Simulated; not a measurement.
# TlBiS2, PBE: a self-consistent calculation at fixed positions

Program: an electronic-structure code (development build), plane waves with its own PAW datasets. The cell matches entry 2209681 of the Crystallography Open Database, at 0.998 times its volume per atom.

## Input

Lengths are in Å, energies in eV and positions fractional. Keys for the starting density, mixing and convergence are left out.

```yaml
crystal:
  lattice:
    - [2.050877, 3.552218, 0.0]
    - [-2.050877, 3.552218, 0.0]
    - [0.0, -2.368145, 7.286501]
  atoms:
    - { symbol: Tl, position: [0.5, 0.5, 0.5] }
    - { symbol: Bi, position: [0.0, 0.0, 0.0] }
    - { symbol: S, position: [0.2624, 0.2624, 0.7872] }
    - { symbol: S, position: [0.7376, 0.7376, 0.2128] }
kpoints:
  mp_grid: { grid: [5, 5, 3], shift: [0.5, 0.5, 0.0] }
magnetization:
  spin_polarized: false
scf:
  occupations: { method: cold, width: 0.1336 }
  lower_state_search: "off"
hamiltonian:
  pseudopotentials: { kind: paw }
  xc: pbe
basis:
  ecutwfc: 420
```

## Result

- Free energy: -25646.4913 eV per cell, -6411.6228 eV per atom (its zero depends on the PAW datasets)
- Energy extrapolated to zero smearing: -25646.4913 eV per cell
- Valence electrons: 40
- k-points at the start of the run: 24
- Spin: not polarised

Electrons near each atom are the smooth valence density's integral over a sphere (radii in Å: Tl 1.40, Bi 1.40, S 1.32). The spheres may overlap, only waves up to 11 Å⁻¹ are summed, and the values aren't ionic charges.

| Atom | Electrons |
|---|---|
| Tl 1 | 11.17 |
| Bi 2 | 12.63 |
| S 3 | 5.25 |
| S 4 | 5.25 |

Long-wave Fourier components of the smooth valence density, as its integral over the cell times exp(-iG·r), in electrons:

| h k l | d, Å | Re | Im |
|---|---|---|---|
| 0 0 1 | 7.287 | 4.10 | 0.00 |
| 0 0 2 | 3.643 | 11.4 | 0.00 |
| 1 1 -1 | 3.506 | 0.51 | 0.00 |
| 0 1 0 | 3.506 | 0.51 | 0.00 |
| 1 0 0 | 3.506 | 0.51 | 0.00 |
| 0 1 -1 | 3.378 | 10.3 | 0.00 |
| 1 1 0 | 3.378 | 10.3 | 0.00 |
| 1 0 -1 | 3.378 | 10.3 | 0.00 |
| 1 1 -2 | 2.978 | 19.6 | 0.00 |
| 0 1 1 | 2.978 | 19.6 | 0.00 |
| 1 0 1 | 2.978 | 19.6 | 0.00 |
| 0 1 -2 | 2.757 | -0.86 | 0.00 |
| 1 0 -2 | 2.757 | -0.86 | 0.00 |
| 1 1 1 | 2.757 | -0.86 | 0.00 |

This state isn't known to be the ground state.
